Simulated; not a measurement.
# Sb4Sc4Pd4, r2SCAN: a self-consistent calculation at fixed positions

Program: an electronic-structure code (development build), plane waves with its own PAW datasets. The cell is a crystal's, with a point defect. It was generated, and needn't be a real material.

## Input

Lengths are in Å, energies in eV and positions fractional. Keys for the starting density, mixing and convergence are left out.

```yaml
crystal:
  lattice:
    - [6.751339, -0.07908, 0.008652]
    - [-0.049776, 4.317455, -0.06379]
    - [0.009993, -0.117051, 7.847864]
  atoms:
    - { symbol: Sb, position: [0.258066, 0.233563, 0.104606] }
    - { symbol: Sb, position: [0.237725, 0.745252, 0.598793] }
    - { symbol: Sc, position: [0.74991, 0.25312, 0.401377] }
    - { symbol: Sb, position: [0.739983, 0.74484, 0.884756] }
    - { symbol: Sc, position: [0.515883, 0.24309, 0.696602] }
    - { symbol: Sc, position: [0.990143, 0.733058, 0.206582] }
    - { symbol: Sb, position: [0.013797, 0.243346, 0.784874] }
    - { symbol: Sc, position: [0.484121, 0.755758, 0.314825] }
    - { symbol: Pd, position: [0.657368, 0.25523, 0.071203] }
    - { symbol: Pd, position: [0.853822, 0.74422, 0.575131] }
    - { symbol: Pd, position: [0.158489, 0.249429, 0.441678] }
    - { symbol: Pd, position: [0.354327, 0.747757, 0.941433] }
kpoints:
  mp_grid: { grid: [3, 4, 3], shift: [0.0, 0.5, 0.0] }
magnetization:
  spin_polarized: false
scf:
  occupations: { method: fermi_dirac }
  lower_state_search: "off"
hamiltonian:
  pseudopotentials: { kind: paw }
  xc: r2scan
basis:
  ecutwfc: 500
```

## Result

- Free energy: -62506.9681 eV per cell, -5208.9140 eV per atom (its zero depends on the PAW datasets)
- Energy extrapolated to zero smearing: -62506.8475 eV per cell
- Valence electrons: 176
- k-points at the start of the run: 18
- Spin: not polarised

Electrons near each atom are the smooth valence density's integral over a sphere (radii in Å: Sb 1.40, Sc 1.40, Pd 1.40). The spheres may overlap, only waves up to 11 Å⁻¹ are summed, and the values aren't ionic charges.

| Atom | Electrons |
|---|---|
| Sb 1 | 13.38 |
| Sb 2 | 13.50 |
| Sc 3 | 9.78 |
| Sb 4 | 13.42 |
| Sc 5 | 9.53 |
| Sc 6 | 9.47 |
| Sb 7 | 13.14 |
| Sc 8 | 9.53 |
| Pd 9 | 17.47 |
| Pd 10 | 17.59 |
| Pd 11 | 17.59 |
| Pd 12 | 17.53 |

Long-wave Fourier components of the smooth valence density, as the integral over the cell of the density times exp(-iG·r), in electrons:

| h k l | d, Å | Re | Im |
|---|---|---|---|
| 0 0 1 | 7.845 | 0.45 | 7.22 |
| 1 0 0 | 6.750 | 2.96 | -4.13 |
| 1 0 1 | 5.122 | -26.5 | 8.63 |
| 1 0 -1 | 5.112 | -19.4 | -1.54 |
| 0 1 0 | 4.315 | -0.59 | 0.07 |
| 0 0 2 | 3.923 | 20.0 | -4.70 |
| 0 1 -1 | 3.829 | 15.0 | -2.78 |
| 0 1 1 | 3.735 | -13.9 | -2.43 |
| 1 -1 0 | 3.675 | 1.97 | 0.32 |
| 1 1 0 | 3.598 | -3.76 | -4.25 |
| 1 0 2 | 3.394 | -7.88 | -7.10 |
| 1 0 -2 | 3.389 | -2.10 | -2.36 |
| 2 0 0 | 3.375 | -22.8 | -1.23 |
| 1 -1 1 | 3.362 | -12.2 | 2.67 |

This state isn't known to be the ground state.
